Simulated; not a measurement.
# SO4Zn, PBE: a self-consistent calculation at fixed positions

Program: an electronic-structure code (development build), plane waves with its own PAW datasets. The cell is disordered. It was generated, and needn't be a real material.

## Input

Lengths are in Å, energies in eV and positions fractional. Keys for the starting density, mixing and convergence are left out.

```yaml
crystal:
  lattice:
    - [4.784913, -0.458738, -0.611541]
    - [-0.586761, 4.851859, -0.715401]
    - [0.639719, -0.100115, 4.09954]
  atoms:
    - { symbol: S, position: [0.843682, 0.226871, 0.503984] }
    - { symbol: O, position: [0.280635, 0.238027, 0.802446] }
    - { symbol: O, position: [0.988696, 0.924426, 0.018989] }
    - { symbol: O, position: [0.814041, 0.494956, 0.066316] }
    - { symbol: O, position: [0.412578, 0.94746, 0.183255] }
    - { symbol: Zn, position: [0.556148, 0.688599, 0.618077] }
kpoints:
  mp_grid: { grid: [4, 4, 5], shift: [0.5, 0.5, 0.0] }
magnetization:
  spin_polarized: false
scf:
  occupations: { method: fermi_dirac }
  lower_state_search: "off"
hamiltonian:
  pseudopotentials: { kind: paw }
  xc: pbe
basis:
  ecutwfc: 420
```

## Result

- Free energy: -6473.4877 eV per cell, -1078.9146 eV per atom (its zero depends on the PAW datasets)
- Energy extrapolated to zero smearing: -6473.3949 eV per cell
- Valence electrons: 42
- k-points at the start of the run: 40
- Spin: not polarised

Electrons near each atom are the smooth valence density's integral over a sphere (radii in Å: S 1.32, O 0.95, Zn 1.40). The spheres may overlap, only waves up to 11 Å⁻¹ are summed, and the values aren't ionic charges.

| Atom | Electrons |
|---|---|
| S 1 | 4.63 |
| O 2 | 5.17 |
| O 3 | 5.13 |
| O 4 | 5.20 |
| O 5 | 5.19 |
| Zn 6 | 10.53 |

Long-wave Fourier components of the smooth valence density, as its integral over the cell times exp(-iG·r), in electrons:

| h k l | d, Å | Re | Im |
|---|---|---|---|
| 0 1 0 | 4.766 | 1.63 | 3.85 |
| 1 0 0 | 4.755 | -5.37 | 4.08 |
| 0 0 1 | 4.079 | 2.73 | 3.98 |
| 1 -1 0 | 3.740 | 6.04 | 0.31 |
| 0 1 -1 | 3.423 | 3.09 | 2.43 |
| 1 0 -1 | 3.105 | 6.90 | 1.28 |
| 1 0 1 | 3.087 | 10.1 | -6.45 |
| 1 1 0 | 3.086 | -2.58 | -14.2 |
| 1 -1 1 | 2.969 | -6.24 | -0.19 |
| 0 1 1 | 2.852 | 3.63 | -6.44 |
| 1 1 -1 | 2.620 | -2.90 | 5.15 |
| 1 -1 -1 | 2.584 | 4.39 | -21.1 |
| 0 2 0 | 2.383 | -1.60 | -0.73 |
| 2 0 0 | 2.378 | 4.42 | 4.05 |

This state isn't known to be the ground state.
